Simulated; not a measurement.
# ScCo, r2SCAN: a self-consistent calculation at fixed positions

Program: an electronic-structure code (development build), plane waves with its own PAW datasets. The cell is a known structure type with other elements put in, then strained and with its atoms displaced. It was generated, and needn't be a real material.

## Input

Lengths are in Å, energies in eV and positions fractional. Keys for the starting density, mixing and convergence are left out.

```yaml
crystal:
  lattice:
    - [3.142966, -0.037975, 0.025037]
    - [-0.037975, 3.072452, -0.091812]
    - [0.025037, -0.091812, 3.150206]
  atoms:
    - { symbol: Sc, position: [0.516009, 0.508134, 0.495324] }
    - { symbol: Co, position: [0.984591, 0.981463, 0.994029] }
kpoints:
  mp_grid: { grid: [6, 6, 6], shift: [0.0, 0.0, 0.0] }
magnetization:
  spin_polarized: false
scf:
  occupations: { method: fermi_dirac, width: 0.0227 }
  lower_state_search: "off"
hamiltonian:
  pseudopotentials: { kind: paw }
  xc: r2scan
basis:
  ecutwfc: 500
```

## Result

- Free energy: -7272.4796 eV per cell, -3636.2398 eV per atom (its zero depends on the PAW datasets)
- Energy extrapolated to zero smearing: -7272.4783 eV per cell
- Valence electrons: 28
- k-points at the start of the run: 112
- Spin: not polarised

Electrons near each atom are the smooth valence density's integral over a sphere (radii in Å: Sc 1.40, Co 1.39). The spheres may overlap, only waves up to 11 Å⁻¹ are summed, and the values aren't ionic charges.

| Atom | Electrons |
|---|---|
| Sc 1 | 9.76 |
| Co 2 | 16.72 |

Long-wave Fourier components of the smooth valence density, as its integral over the cell times exp(-iG·r), in electrons:

| h k l | d, Å | Re | Im |
|---|---|---|---|
| 0 0 1 | 3.146 | 6.37 | 0.29 |
| 1 0 0 | 3.142 | 6.35 | 1.93 |
| 0 1 0 | 3.068 | 6.26 | 1.83 |
| 0 1 -1 | 2.264 | 15.2 | 0.45 |
| 1 0 1 | 2.240 | 15.0 | 1.08 |
| 1 -1 0 | 2.222 | 15.0 | -0.43 |
| 1 0 -1 | 2.207 | 14.9 | 0.02 |
| 1 1 0 | 2.169 | 14.4 | 1.49 |
| 0 1 1 | 2.135 | 14.4 | 1.45 |
| 1 -1 1 | 1.862 | 5.22 | 0.23 |
| 1 1 -1 | 1.813 | 5.08 | 2.15 |
| 1 -1 -1 | 1.771 | 5.09 | -0.22 |
| 1 1 1 | 1.760 | 4.84 | 2.50 |
| 0 0 2 | 1.573 | 10.1 | 0.72 |

This state isn't known to be the ground state.
